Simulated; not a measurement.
# Sm4In2, r2SCAN: a self-consistent calculation at fixed positions

Program: an electronic-structure code (development build), plane waves with its own PAW datasets. The cell is a known structure type with other elements put in, at an estimated volume. It was generated, and needn't be a real material.

## Input

Lengths are in Å, energies in eV and positions fractional. Keys for the starting density, mixing and convergence are left out.

```yaml
crystal:
  lattice:
    - [2.7477081, 4.75916652, 0.0]
    - [-2.7477081, 4.75916652, 0.0]
    - [0.0, 0.0, 6.82905445]
  atoms:
    - { symbol: Sm, position: [0.0, 0.0, 0.0], spin: 5.0 }
    - { symbol: Sm, position: [0.0, 0.0, 0.5], spin: 5.0 }
    - { symbol: Sm, position: [0.3333, 0.3334, 0.75], spin: 5.0 }
    - { symbol: Sm, position: [0.6666, 0.6667, 0.25], spin: 5.0 }
    - { symbol: In, position: [0.3333, 0.3334, 0.25] }
    - { symbol: In, position: [0.6666, 0.6667, 0.75] }
kpoints:
  mp_grid: { grid: [4, 4, 3], shift: [0.0, 0.0, 0.0] }
magnetization:
  spin_polarized: true
scf:
  occupations: { method: fermi_dirac }
hamiltonian:
  pseudopotentials: { kind: paw }
  xc: r2scan
basis:
  ecutwfc: 500
```

## Result

- Free energy: -44259.2696 eV per cell, -7376.5449 eV per atom (its zero depends on the PAW datasets)
- Energy extrapolated to zero smearing: -44259.0618 eV per cell
- Valence electrons: 90
- k-points at the start of the run: 26 (the crystal's symmetry wasn't imposed)
- Spin: collinear
- Total spin moment of the cell: about 23.9 μB

Electrons near each atom are the smooth valence density's integral over a sphere (radii in Å: Sm 1.40, In 1.40). The spheres may overlap, only waves up to 11 Å⁻¹ are summed, and the values aren't ionic charges. The spin moments are the program's own, from other spheres that don't overlap.

| Atom | Electrons | Spin moment, μB |
|---|---|---|
| Sm 1 | 13.76 | 5.86 |
| Sm 2 | 13.76 | 5.86 |
| Sm 3 | 13.76 | 5.67 |
| Sm 4 | 13.76 | 5.66 |
| In 5 | 11.58 | -0.09 |
| In 6 | 11.58 | -0.09 |

Long-wave Fourier components of the smooth valence density, as its integral over the cell times exp(-iG·r), in electrons:

| h k l | d, Å | Re | Im |
|---|---|---|---|
| 0 1 0 | 4.759 | 1.74 | 0.01 |
| 1 0 0 | 4.759 | 1.73 | -0.01 |
| 1 1 0 | 4.759 | 1.74 | 0.00 |
| 0 1 1 | 3.905 | 2.49 | 0.00 |
| 0 1 -1 | 3.905 | -2.49 | 0.00 |
| 1 0 1 | 3.905 | 2.51 | 0.00 |
| 1 0 -1 | 3.905 | -2.51 | 0.00 |
| 1 1 1 | 3.905 | -2.50 | 0.00 |
| 1 1 -1 | 3.905 | 2.50 | 0.00 |
| 0 0 2 | 3.414 | -16.9 | 0.00 |
| 0 1 2 | 2.774 | 31.1 | -0.01 |
| 0 1 -2 | 2.774 | 31.1 | -0.01 |
| 1 0 2 | 2.774 | 31.1 | 0.00 |
| 1 0 -2 | 2.774 | 31.1 | 0.00 |

This state isn't known to be the ground state. An open f shell has many self-consistent states, and a run often ends in a higher one.
